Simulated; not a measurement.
# B2Co2La, PBE with spin-orbit coupling: a self-consistent calculation at fixed positions

Program: an electronic-structure code (development build), plane waves with its own PAW datasets. The cell is a known structure type with other elements put in, at an estimated volume. It was generated, and needn't be a real material.

## Input

Lengths are in Å, energies in eV and positions fractional. Keys for the starting density, mixing and convergence are left out.

```yaml
crystal:
  lattice:
    - [0.0, 3.738542, 0.0]
    - [3.738542, 0.0, 0.0]
    - [1.869271, 1.869271, -5.081553]
  atoms:
    - { symbol: B, position: [0.375, 0.375, 0.25] }
    - { symbol: B, position: [0.625, 0.625, 0.75] }
    - { symbol: Co, position: [0.75, 0.25, 0.5], spin: 3, spin_axis: [0.32634, 0.32634, -0.88714] }
    - { symbol: Co, position: [0.25, 0.75, 0.5], spin: 3, spin_axis: [0.32634, 0.32634, -0.88714] }
    - { symbol: La, position: [0.0, 0.0, 0.0] }
kpoints:
  mp_grid: { grid: [5, 5, 4], shift: [0.0, 0.0, 0.0] }
magnetization:
  noncollinear: true
  spin_orbit: true
scf:
  occupations: { method: fermi_dirac }
hamiltonian:
  pseudopotentials: { kind: paw_fr }
  xc: pbe
basis:
  ecutwfc: 420
```

## Result

- Free energy: -16820.7997 eV per cell, -3364.1599 eV per atom (its zero depends on the PAW datasets)
- Energy extrapolated to zero smearing: -16820.7465 eV per cell
- Valence electrons: 51
- k-points at the start of the run: 33
- Spin: spinor wavefunctions, with every site's spin moment under 0.01 μB

Electrons near each atom are the smooth valence density's integral over a sphere (radii in Å: B 1.15, Co 1.39, La 1.40). The spheres may overlap, only waves up to 11 Å⁻¹ are summed, and the values aren't ionic charges.

| Atom | Electrons |
|---|---|
| B 1 | 2.61 |
| B 2 | 2.61 |
| Co 3 | 16.81 |
| Co 4 | 16.81 |
| La 5 | 8.33 |

Long-wave Fourier components of the smooth valence density, as its integral over the cell times exp(-iG·r), in electrons:

| h k l | d, Å | Re | Im |
|---|---|---|---|
| 0 0 1 | 5.082 | -22.9 | 0.00 |
| 0 1 0 | 3.509 | 2.72 | 0.00 |
| 0 1 1 | 3.509 | 2.72 | 0.00 |
| 1 0 0 | 3.509 | 2.72 | 0.00 |
| 1 0 1 | 3.509 | 2.72 | 0.00 |
| 1 1 1 | 2.643 | -18.1 | 0.00 |
| 1 -1 0 | 2.643 | -18.1 | 0.00 |
| 0 0 2 | 2.541 | 23.6 | 0.00 |
| 0 1 2 | 2.510 | 4.12 | 0.00 |
| 0 1 -1 | 2.510 | 4.12 | 0.00 |
| 1 0 2 | 2.510 | 4.12 | 0.00 |
| 1 0 -1 | 2.510 | 4.12 | 0.00 |
| 1 1 0 | 2.345 | 24.0 | 0.00 |
| 1 1 2 | 2.345 | 24.0 | 0.00 |

This state isn't known to be the ground state.
